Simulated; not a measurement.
# NbAgF6, r2SCAN: a self-consistent calculation at fixed positions

Program: an electronic-structure code (development build), plane waves with its own PAW datasets. The cell is a known structure type with other elements put in, then strained and with its atoms displaced. It was generated, and needn't be a real material.

## Input

Lengths are in Å, energies in eV and positions fractional. Keys for the starting density, mixing and convergence are left out.

```yaml
crystal:
  lattice:
    - [-0.01775, 5.696283, -0.007011]
    - [5.674993, -0.01775, -0.004527]
    - [2.832075, 2.844615, -4.359937]
  atoms:
    - { symbol: Nb, position: [0.99842, 0.981994, 0.006691] }
    - { symbol: Ag, position: [0.52537, 0.510987, 0.985291] }
    - { symbol: F, position: [0.24868, 0.241999, 0.996631] }
    - { symbol: F, position: [0.249532, 0.773818, 0.987955] }
    - { symbol: F, position: [0.768971, 0.768216, 0.997767] }
    - { symbol: F, position: [0.755533, 0.267405, 0.981423] }
    - { symbol: F, position: [0.204913, 0.223029, 0.571424] }
    - { symbol: F, position: [0.802838, 0.78528, 0.414886] }
kpoints:
  mp_grid: { grid: [4, 4, 4], shift: [0.5, 0.5, 0.0] }
magnetization:
  spin_polarized: false
scf:
  occupations: { method: fermi_dirac }
  lower_state_search: "off"
hamiltonian:
  pseudopotentials: { kind: paw }
  xc: r2scan
basis:
  ecutwfc: 500
```

## Result

- Free energy: -17029.4136 eV per cell, -2128.6767 eV per atom (its zero depends on the PAW datasets)
- Energy extrapolated to zero smearing: -17029.4108 eV per cell
- Valence electrons: 74
- k-points at the start of the run: 32
- Spin: not polarised

Electrons near each atom are the smooth valence density's integral over a sphere (radii in Å: Nb 1.40, Ag 1.40, F 0.96). The spheres may overlap, only waves up to 11 Å⁻¹ are summed, and the values aren't ionic charges.

| Atom | Electrons |
|---|---|
| Nb 1 | 12.51 |
| Ag 2 | 18.34 |
| F 3 | 6.76 |
| F 4 | 6.80 |
| F 5 | 6.85 |
| F 6 | 6.79 |
| F 7 | 6.76 |
| F 8 | 6.82 |

Long-wave Fourier components of the smooth valence density, as the integral over the cell of the density times exp(-iG·r), in electrons:

| h k l | d, Å | Re | Im |
|---|---|---|---|
| 1 0 1 | 4.772 | -3.43 | 0.82 |
| 1 0 0 | 4.762 | -1.48 | 2.38 |
| 0 1 1 | 4.758 | -1.28 | 0.23 |
| 0 1 0 | 4.751 | -2.86 | 1.79 |
| 0 0 1 | 4.354 | 38.1 | 2.05 |
| 1 -1 0 | 4.033 | 35.5 | -3.86 |
| 1 1 1 | 4.008 | 35.5 | -1.21 |
| 1 -1 1 | 2.960 | 9.07 | -3.69 |
| 1 -1 -1 | 2.958 | 9.88 | -2.96 |
| 1 1 2 | 2.953 | 9.47 | 0.44 |
| 1 1 0 | 2.945 | 9.13 | -2.22 |
| 2 0 1 | 2.848 | 7.54 | -2.66 |
| 0 2 1 | 2.837 | 7.91 | 2.70 |
| 1 0 2 | 2.589 | -11.5 | -1.17 |

This state isn't known to be the ground state.
